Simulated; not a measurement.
# Tm2, r2SCAN: a self-consistent calculation at fixed positions

Program: an electronic-structure code (development build), plane waves with its own PAW datasets. The cell is a known structure type with other elements put in, at an estimated volume. It was generated, and needn't be a real material.

## Input

Lengths are in Å, energies in eV and positions fractional. Keys for the starting density, mixing and convergence are left out.

```yaml
crystal:
  lattice:
    - [3.426414, 0.0, 0.0]
    - [-1.713207, 2.967364, 0.0]
    - [0.0, 0.0, 5.528583]
  atoms:
    - { symbol: Tm, position: [0.33333, 0.66667, 0.25] }
    - { symbol: Tm, position: [0.66666, 0.33333, 0.75] }
kpoints:
  mp_grid: { grid: [6, 6, 3], shift: [0.0, 0.0, 0.5] }
magnetization:
  spin_polarized: false
scf:
  occupations: { method: fermi_dirac, width: 0.0171 }
  lower_state_search: standard
hamiltonian:
  pseudopotentials: { kind: paw }
  xc: r2scan
basis:
  ecutwfc: 500
```

## Result

- Free energy: -25843.3931 eV per cell, -12921.6965 eV per atom (its zero depends on the PAW datasets)
- Energy extrapolated to zero smearing: -25843.3749 eV per cell
- Valence electrons: 46
- k-points at the start of the run: 14
- Spin: not polarised

Electrons near each atom are the smooth valence density's integral over a sphere (radii in Å: Tm 1.40). The spheres may overlap, only waves up to 11 Å⁻¹ are summed, and the values aren't ionic charges.

| Atom | Electrons |
|---|---|
| Tm 1 | 20.89 |
| Tm 2 | 20.89 |

Long-wave Fourier components of the smooth valence density, as its integral over the cell times exp(-iG·r), in electrons:

| h k l | d, Å | Re | Im |
|---|---|---|---|
| 1 0 0 | 2.967 | -15.6 | 0.00 |
| 0 1 0 | 2.967 | -15.6 | 0.00 |
| 1 -1 0 | 2.967 | -15.6 | 0.00 |
| 0 0 2 | 2.764 | -30.0 | 0.00 |
| 1 0 1 | 2.615 | -25.1 | 0.00 |
| 1 0 -1 | 2.615 | 25.1 | 0.00 |
| 1 -1 1 | 2.615 | 25.1 | 0.00 |
| 1 -1 -1 | 2.615 | -25.1 | 0.00 |
| 0 1 1 | 2.615 | 25.1 | 0.00 |
| 0 1 -1 | 2.615 | -25.1 | 0.00 |
| 0 1 2 | 2.023 | 11.9 | 0.00 |
| 0 1 -2 | 2.023 | 11.9 | 0.00 |
| 1 0 2 | 2.023 | 11.9 | 0.00 |
| 1 0 -2 | 2.023 | 11.9 | 0.00 |

This state isn't known to be the ground state.
